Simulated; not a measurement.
# SrN2C, PBE: a self-consistent calculation at fixed positions

Program: an electronic-structure code (development build), plane waves with its own PAW datasets. The cell is strained, with displaced atoms. It was generated, and needn't be a real material.

## Input

Lengths are in Å, energies in eV and positions fractional. Keys for the starting density, mixing and convergence are left out.

```yaml
crystal:
  lattice:
    - [1.950198, 3.472756, 0.043443]
    - [-1.941371, 3.467659, 0.003592]
    - [-1.894071, 1.188422, 5.173987]
  atoms:
    - { symbol: Sr, position: [0.507115, 0.004681, 0.506836] }
    - { symbol: "N", position: [0.085011, 0.816627, 0.246368] }
    - { symbol: "N", position: [0.924788, 0.163096, 0.764622] }
    - { symbol: C, position: [0.024539, 0.969672, 0.005919] }
kpoints:
  mp_grid: { grid: [5, 6, 4], shift: [0.0, 0.0, 0.0] }
magnetization:
  spin_polarized: false
scf:
  occupations: { method: fermi_dirac }
  lower_state_search: "off"
hamiltonian:
  pseudopotentials: { kind: paw }
  xc: pbe
basis:
  ecutwfc: 420
```

## Result

- Free energy: -4566.4671 eV per cell, -1141.6168 eV per atom (its zero depends on the PAW datasets)
- Energy extrapolated to zero smearing: -4566.4671 eV per cell
- Valence electrons: 24
- k-points at the start of the run: 62
- Spin: not polarised

Electrons near each atom are the smooth valence density's integral over a sphere (radii in Å: Sr 1.40, N 1.02, C 1.06). The spheres may overlap, only waves up to 11 Å⁻¹ are summed, and the values aren't ionic charges.

| Atom | Electrons |
|---|---|
| Sr 1 | 8.06 |
| N 2 | 5.29 |
| N 3 | 5.27 |
| C 4 | 5.08 |

Long-wave Fourier components of the smooth valence density, as the integral over the cell of the density times exp(-iG·r), in electrons:

| h k l | d, Å | Re | Im |
|---|---|---|---|
| 0 0 1 | 5.185 | -3.65 | 0.18 |
| 1 1 0 | 3.377 | 3.48 | 0.69 |
| 1 0 0 | 3.336 | 3.76 | -0.33 |
| 0 1 1 | 3.305 | 4.02 | 0.94 |
| 1 1 1 | 3.185 | 11.6 | -0.59 |
| 0 1 0 | 3.120 | 10.4 | 0.49 |
| 1 0 -1 | 3.086 | 10.8 | -0.24 |
| 0 0 2 | 2.592 | -0.49 | -0.04 |
| 1 0 1 | 2.589 | 2.93 | -0.49 |
| 1 1 -1 | 2.572 | 2.49 | -0.20 |
| 0 1 2 | 2.542 | 3.27 | -0.24 |
| 1 1 2 | 2.332 | -5.86 | 0.60 |
| 0 1 -1 | 2.305 | -6.29 | -0.17 |
| 1 0 -2 | 2.268 | -5.89 | -0.39 |

This state isn't known to be the ground state.
